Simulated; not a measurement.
# Ba2Cs2F2, HSE06: a self-consistent calculation at fixed positions

Program: an electronic-structure code (development build), plane waves with its own PAW datasets. The cell is a known structure type with other elements put in, at an estimated volume. It was generated, and needn't be a real material.

## Input

Lengths are in Å, energies in eV and positions fractional. Keys for the starting density, mixing and convergence are left out.

```yaml
crystal:
  lattice:
    - [4.694406, 0.0, 0.0]
    - [0.0, 4.694406, 0.0]
    - [0.0, 0.0, 7.748686]
  atoms:
    - { symbol: Ba, position: [0.25, 0.25, 0.1911] }
    - { symbol: Ba, position: [0.75, 0.75, 0.8089] }
    - { symbol: Cs, position: [0.25, 0.25, 0.6497] }
    - { symbol: Cs, position: [0.75, 0.75, 0.3503] }
    - { symbol: F, position: [0.75, 0.25, 0.0] }
    - { symbol: F, position: [0.25, 0.75, 0.0] }
kpoints:
  mp_grid: { grid: [2, 2, 1], shift: [0, 0, 0] }
magnetization:
  spin_polarized: false
scf:
  occupations: { method: methfessel_paxton, width: 0.0146 }
hamiltonian:
  pseudopotentials: { kind: paw }
  xc: hse06
basis:
  ecutwfc: 420
```

## Result

The hybrid ran on the mesh above. Its free energy and density were then corrected to a 4×4×3 mesh, by adding the change that a PBE run showed between the two meshes.

- Free energy: -24877.2833 eV per cell, -4146.2139 eV per atom (its zero depends on the PAW datasets)
- Valence electrons: 52
- k-points at the start of the run: 3
- Spin: not polarised

Electrons near each atom are the smooth valence density's integral over a sphere (radii in Å: Ba 1.40, Cs 1.40, F 0.96). The spheres may overlap, only waves up to 11 Å⁻¹ are summed, and the values aren't ionic charges.

| Atom | Electrons |
|---|---|
| Ba 1 | 7.41 |
| Ba 2 | 7.41 |
| Cs 3 | 6.76 |
| Cs 4 | 6.76 |
| F 5 | 6.71 |
| F 6 | 6.71 |

Long-wave Fourier components of the smooth valence density, as its integral over the cell times exp(-iG·r), in electrons:

| h k l | d, Å | Re | Im |
|---|---|---|---|
| 0 0 1 | 7.749 | 10.5 | 0.00 |
| 0 1 1 | 4.015 | -2.18 | 0.00 |
| 0 1 -1 | 4.015 | 2.18 | 0.00 |
| 1 0 1 | 4.015 | -2.18 | 0.00 |
| 1 0 -1 | 4.015 | 2.18 | 0.00 |
| 0 0 2 | 3.874 | 2.31 | 0.00 |
| 1 1 0 | 3.319 | -3.14 | 0.00 |
| 1 -1 0 | 3.319 | 3.14 | 0.00 |
| 1 1 1 | 3.051 | 11.9 | 0.00 |
| 1 1 -1 | 3.051 | 11.9 | 0.00 |
| 1 -1 1 | 3.051 | -11.9 | 0.00 |
| 1 -1 -1 | 3.051 | -11.9 | 0.00 |
| 0 1 2 | 2.988 | -10.2 | 0.00 |
| 0 1 -2 | 2.988 | 10.2 | 0.00 |

A later search on this cell and these settings reached a state 11 meV per atom lower, so the state above isn't the ground state.
